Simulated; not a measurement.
# P2CuO2Cl2, revPBE: a self-consistent calculation at fixed positions

Program: an electronic-structure code (development build), plane waves with its own PAW datasets. The cell is a slab in vacuum. It was generated, and needn't be a real material.

## Input

Lengths are in Å, energies in eV and positions fractional. Keys for the starting density, mixing and convergence are left out.

```yaml
crystal:
  lattice:
    - [3.703044, 0.0, 0.0]
    - [-0.066196, -3.690942, 0.0]
    - [0.0, 0.0, 23.35845256]
  atoms:
    - { symbol: P, position: [0.693856, 0.351656, 0.50021896] }
    - { symbol: P, position: [0.660627, 0.284893, 0.36389397] }
    - { symbol: Cu, position: [0.108874, 0.84471, 0.44403994] }
    - { symbol: O, position: [0.135288, 0.344454, 0.43545103] }
    - { symbol: O, position: [0.607564, 0.85126, 0.43110671] }
    - { symbol: Cl, position: [0.679675, 0.347862, 0.63610603] }
    - { symbol: Cl, position: [0.175345, 0.843136, 0.55560164] }
kpoints:
  mp_grid: { grid: [5, 5, 1], shift: [0.5, 0.0, 0.0] }
magnetization:
  spin_polarized: false
scf:
  occupations: { method: fermi_dirac }
  lower_state_search: "off"
hamiltonian:
  pseudopotentials: { kind: paw }
  xc: revpbe
efield:
  axis: 3
  dipole_correction: true
  amplitude: 0.263
basis:
  ecutwfc: 420
```

## Result

- Free energy: -11437.9218 eV per cell, -1633.9888 eV per atom (its zero depends on the PAW datasets)
- Energy extrapolated to zero smearing: -11437.8108 eV per cell
- Valence electrons: 55
- k-points at the start of the run: 13
- Spin: not polarised

Electrons near each atom are the smooth valence density's integral over a sphere (radii in Å: P 1.39, Cu 1.40, O 0.95, Cl 1.28). The spheres may overlap, only waves up to 11 Å⁻¹ are summed, and the values aren't ionic charges.

| Atom | Electrons |
|---|---|
| P 1 | 3.79 |
| P 2 | 3.78 |
| Cu 3 | 19.71 |
| O 4 | 5.60 |
| O 5 | 5.58 |
| Cl 6 | 5.93 |
| Cl 7 | 6.04 |

Long-wave Fourier components of the smooth valence density, as its integral over the cell times exp(-iG·r), in electrons:

| h k l | d, Å | Re | Im |
|---|---|---|---|
| 0 0 1 | 23.358 | -47.8 | -7.45 |
| 0 0 2 | 11.679 | 30.1 | 14.4 |
| 0 0 3 | 7.786 | -10.8 | -20.0 |
| 0 0 4 | 5.840 | -2.90 | 23.0 |
| 0 0 5 | 4.672 | 9.81 | -22.3 |
| 0 0 6 | 3.893 | -13.1 | 17.4 |
| 1 0 0 | 3.702 | 9.64 | -6.35 |
| 0 1 0 | 3.691 | 6.98 | 8.79 |
| 1 0 1 | 3.657 | -13.6 | 3.87 |
| 1 0 -1 | 3.657 | -6.16 | 11.2 |
| 0 1 1 | 3.646 | -3.04 | -13.6 |
| 0 1 -1 | 3.646 | -11.5 | -5.91 |
| 1 0 2 | 3.529 | 16.1 | -3.01 |
| 1 0 -2 | 3.529 | 3.77 | -16.2 |

This state isn't known to be the ground state.
